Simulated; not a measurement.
# Ho2Cu2P4, a composed functional: a self-consistent calculation at fixed positions

Program: an electronic-structure code (development build), plane waves with its own PAW datasets. The cell is a known structure type with other elements put in, at an estimated volume. It was generated, and needn't be a real material.

## Input

Lengths are in Å, energies in eV and positions fractional. Keys for the starting density, mixing and convergence are left out.

```yaml
crystal:
  lattice:
    - [3.78578885, 0.0, 0.0]
    - [0.0, 3.78578885, 0.0]
    - [0.0, 0.0, 9.59562371]
  atoms:
    - { symbol: Ho, position: [0.25, 0.25, 0.23713] }
    - { symbol: Ho, position: [0.75, 0.75, 0.76287] }
    - { symbol: Cu, position: [0.75, 0.25, 0.5] }
    - { symbol: Cu, position: [0.25, 0.75, 0.5] }
    - { symbol: P, position: [0.75, 0.25, 0.0] }
    - { symbol: P, position: [0.25, 0.75, 0.0] }
    - { symbol: P, position: [0.75, 0.75, 0.33768] }
    - { symbol: P, position: [0.25, 0.25, 0.66232] }
kpoints:
  mp_grid: { grid: [5, 5, 2], shift: [0.0, 0.0, 0.5] }
magnetization:
  spin_polarized: false
scf:
  occupations: { method: fermi_dirac }
  lower_state_search: standard
hamiltonian:
  pseudopotentials: { kind: paw }
  xc: { exchange: r2scan, correlation: pbesol }
basis:
  ecutwfc: 500
```

## Result

- Free energy: -39004.1780 eV per cell, -4875.5222 eV per atom (its zero depends on the PAW datasets)
- Energy extrapolated to zero smearing: -39003.8301 eV per cell
- Valence electrons: 100
- k-points at the start of the run: 25 (the crystal's symmetry wasn't imposed)
- Spin: not polarised

Electrons near each atom are the smooth valence density's integral over a sphere (radii in Å: Ho 1.40, Cu 1.40, P 1.39). The spheres may overlap, only waves up to 11 Å⁻¹ are summed, and the values aren't ionic charges.

| Atom | Electrons |
|---|---|
| Ho 1 | 18.97 |
| Ho 2 | 18.97 |
| Cu 3 | 18.82 |
| Cu 4 | 18.82 |
| P 5 | 4.42 |
| P 6 | 4.42 |
| P 7 | 4.76 |
| P 8 | 4.76 |

Long-wave Fourier components of the smooth valence density, as its integral over the cell times exp(-iG·r), in electrons:

| h k l | d, Å | Re | Im |
|---|---|---|---|
| 0 0 1 | 9.596 | -29.3 | 0.00 |
| 0 0 2 | 4.798 | 3.56 | 0.00 |
| 0 1 1 | 3.522 | -25.5 | 0.00 |
| 0 1 -1 | 3.522 | 25.5 | 0.00 |
| 1 0 1 | 3.522 | -25.5 | 0.00 |
| 1 0 -1 | 3.522 | 25.5 | 0.00 |
| 0 0 3 | 3.199 | -28.8 | 0.00 |
| 0 1 2 | 2.972 | -7.52 | 0.00 |
| 0 1 -2 | 2.972 | 7.52 | 0.00 |
| 1 0 2 | 2.972 | -7.52 | 0.00 |
| 1 0 -2 | 2.972 | 7.52 | 0.00 |
| 1 1 0 | 2.677 | 2.82 | 0.00 |
| 1 -1 0 | 2.677 | -2.82 | 0.00 |
| 1 1 1 | 2.579 | -25.3 | 0.00 |

This state isn't known to be the ground state.
